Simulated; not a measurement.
# Ba4Ge2Ga2N2, B3LYP: a self-consistent calculation at fixed positions

Program: an electronic-structure code (development build), plane waves with its own PAW datasets. The cell is strained, with displaced atoms. It was generated, and needn't be a real material.

## Input

Lengths are in Å, energies in eV and positions fractional. Keys for the starting density, mixing and convergence are left out.

```yaml
crystal:
  lattice:
    - [7.741558, -0.246909, -0.082815]
    - [-0.143397, 4.300652, 0.065417]
    - [-3.317721, 0.239551, 8.857696]
  atoms:
    - { symbol: Ba, position: [0.761906, 0.272733, 0.045592] }
    - { symbol: Ba, position: [0.206803, 0.72894, 0.956149] }
    - { symbol: Ba, position: [0.834132, 0.222004, 0.632145] }
    - { symbol: Ba, position: [0.179834, 0.725828, 0.387748] }
    - { symbol: Ge, position: [0.339325, 0.263024, 0.705369] }
    - { symbol: Ge, position: [0.651899, 0.722797, 0.295518] }
    - { symbol: Ga, position: [0.452293, 0.250036, 0.249717] }
    - { symbol: Ga, position: [0.516626, 0.729104, 0.75788] }
    - { symbol: "N", position: [0.187796, 0.256201, 0.194122] }
    - { symbol: "N", position: [0.814037, 0.76135, 0.802076] }
kpoints:
  mp_grid: { grid: [2, 3, 1], shift: [0, 0, 0] }
magnetization:
  spin_polarized: false
scf:
  occupations: { method: methfessel_paxton, width: 0.1738 }
hamiltonian:
  pseudopotentials: { kind: paw }
  xc: b3lyp
basis:
  ecutwfc: 420
```

## Result

The hybrid ran on the mesh above. Its free energy and density were then corrected to a 3×4×2 mesh, by adding the change that a BLYP run showed between the two meshes.

- Free energy: -40829.2096 eV per cell, -4082.9210 eV per atom (its zero depends on the PAW datasets)
- Valence electrons: 104
- k-points at the start of the run: 4
- Spin: not polarised

Electrons near each atom are the smooth valence density's integral over a sphere (radii in Å: Ba 1.40, Ge 1.40, Ga 1.40, N 1.02). The spheres may overlap, only waves up to 11 Å⁻¹ are summed, and the values aren't ionic charges.

| Atom | Electrons |
|---|---|
| Ba 1 | 7.32 |
| Ba 2 | 7.34 |
| Ba 3 | 7.39 |
| Ba 4 | 7.34 |
| Ge 5 | 13.00 |
| Ge 6 | 12.90 |
| Ga 7 | 12.25 |
| Ga 8 | 12.07 |
| N 9 | 4.69 |
| N 10 | 4.64 |

Long-wave Fourier components of the smooth valence density, as its integral over the cell times exp(-iG·r), in electrons:

| h k l | d, Å | Re | Im |
|---|---|---|---|
| 0 0 1 | 8.819 | 0.60 | 0.72 |
| 1 0 0 | 7.214 | -24.2 | -2.71 |
| 1 0 -1 | 6.936 | -0.10 | -0.32 |
| 1 0 1 | 4.802 | 4.88 | 1.92 |
| 1 0 -2 | 4.561 | 30.6 | 2.42 |
| 0 0 2 | 4.409 | -38.0 | 0.79 |
| 0 1 0 | 4.293 | -5.57 | -0.17 |
| 0 1 1 | 3.905 | -3.44 | 1.18 |
| 2 0 -1 | 3.859 | 18.8 | -2.66 |
| 0 1 -1 | 3.815 | 2.45 | -1.17 |
| 1 -1 -1 | 3.773 | 4.19 | -1.08 |
| 1 -1 0 | 3.773 | 14.9 | 1.00 |
| 1 1 0 | 3.610 | -9.56 | 0.60 |
| 2 0 0 | 3.607 | -9.76 | 1.95 |

This state isn't known to be the ground state.
